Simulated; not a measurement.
# In2Si2O7, r2SCAN: a self-consistent calculation at fixed positions

Program: an electronic-structure code (development build), plane waves with its own PAW datasets. The cell is strained, with displaced atoms. It was generated, and needn't be a real material.

## Input

Lengths are in Å, energies in eV and positions fractional. Keys for the starting density, mixing and convergence are left out.

```yaml
crystal:
  lattice:
    - [3.3578, 4.364852, -0.003309]
    - [3.355021, -4.362712, -0.010329]
    - [1.077294, -0.003402, -4.648509]
  atoms:
    - { symbol: In, position: [0.312778, 0.647486, 0.981356] }
    - { symbol: In, position: [0.689811, 0.304676, 0.988187] }
    - { symbol: Si, position: [0.23357, 0.207538, 0.611197] }
    - { symbol: Si, position: [0.794212, 0.779673, 0.378133] }
    - { symbol: O, position: [0.9985, 0.007793, 0.494057] }
    - { symbol: O, position: [0.380367, 0.386628, 0.281472] }
    - { symbol: O, position: [0.606069, 0.604629, 0.713385] }
    - { symbol: O, position: [0.373197, 0.068003, 0.792609] }
    - { symbol: O, position: [0.920994, 0.618437, 0.220554] }
    - { symbol: O, position: [0.605367, 0.925606, 0.231069] }
    - { symbol: O, position: [0.089159, 0.403025, 0.77046] }
kpoints:
  mp_grid: { grid: [4, 4, 4], shift: [0.5, 0.5, 0.5] }
magnetization:
  spin_polarized: false
scf:
  occupations: { method: gaussian, width: 0.0507 }
  lower_state_search: "off"
hamiltonian:
  pseudopotentials: { kind: paw }
  xc: r2scan
basis:
  ecutwfc: 500
```

## Result

- Free energy: -16489.3879 eV per cell, -1499.0353 eV per atom (its zero depends on the PAW datasets)
- Energy extrapolated to zero smearing: -16489.3879 eV per cell
- Valence electrons: 76
- k-points at the start of the run: 32
- Spin: not polarised

Electrons near each atom are the smooth valence density's integral over a sphere (radii in Å: In 1.40, Si 1.40, O 0.95). The spheres may overlap, only waves up to 11 Å⁻¹ are summed, and the values aren't ionic charges.

| Atom | Electrons |
|---|---|
| In 1 | 11.68 |
| In 2 | 11.39 |
| Si 3 | 7.07 |
| Si 4 | 7.16 |
| O 5 | 5.95 |
| O 6 | 5.87 |
| O 7 | 5.85 |
| O 8 | 5.95 |
| O 9 | 5.95 |
| O 10 | 5.83 |
| O 11 | 5.86 |

Long-wave Fourier components of the smooth valence density, as its integral over the cell times exp(-iG·r), in electrons:

| h k l | d, Å | Re | Im |
|---|---|---|---|
| 1 0 0 | 5.234 | -8.43 | -1.20 |
| 0 1 0 | 5.229 | -10.3 | -1.11 |
| 0 0 1 | 4.646 | 12.5 | 1.36 |
| 1 -1 0 | 4.364 | -0.07 | 1.58 |
| 0 1 1 | 3.840 | -5.61 | -2.69 |
| 1 0 1 | 3.838 | -3.04 | -1.24 |
| 1 1 0 | 3.268 | 1.48 | 2.43 |
| 1 0 -1 | 3.199 | -16.0 | 0.36 |
| 0 1 -1 | 3.195 | -15.5 | 0.51 |
| 1 -1 -1 | 3.183 | -18.8 | 1.54 |
| 1 -1 1 | 3.178 | -19.4 | -0.53 |
| 1 1 1 | 3.016 | 20.7 | 4.24 |
| 2 -1 0 | 2.659 | 9.47 | -2.58 |
| 1 -2 0 | 2.657 | 8.37 | -3.79 |

This state isn't known to be the ground state.
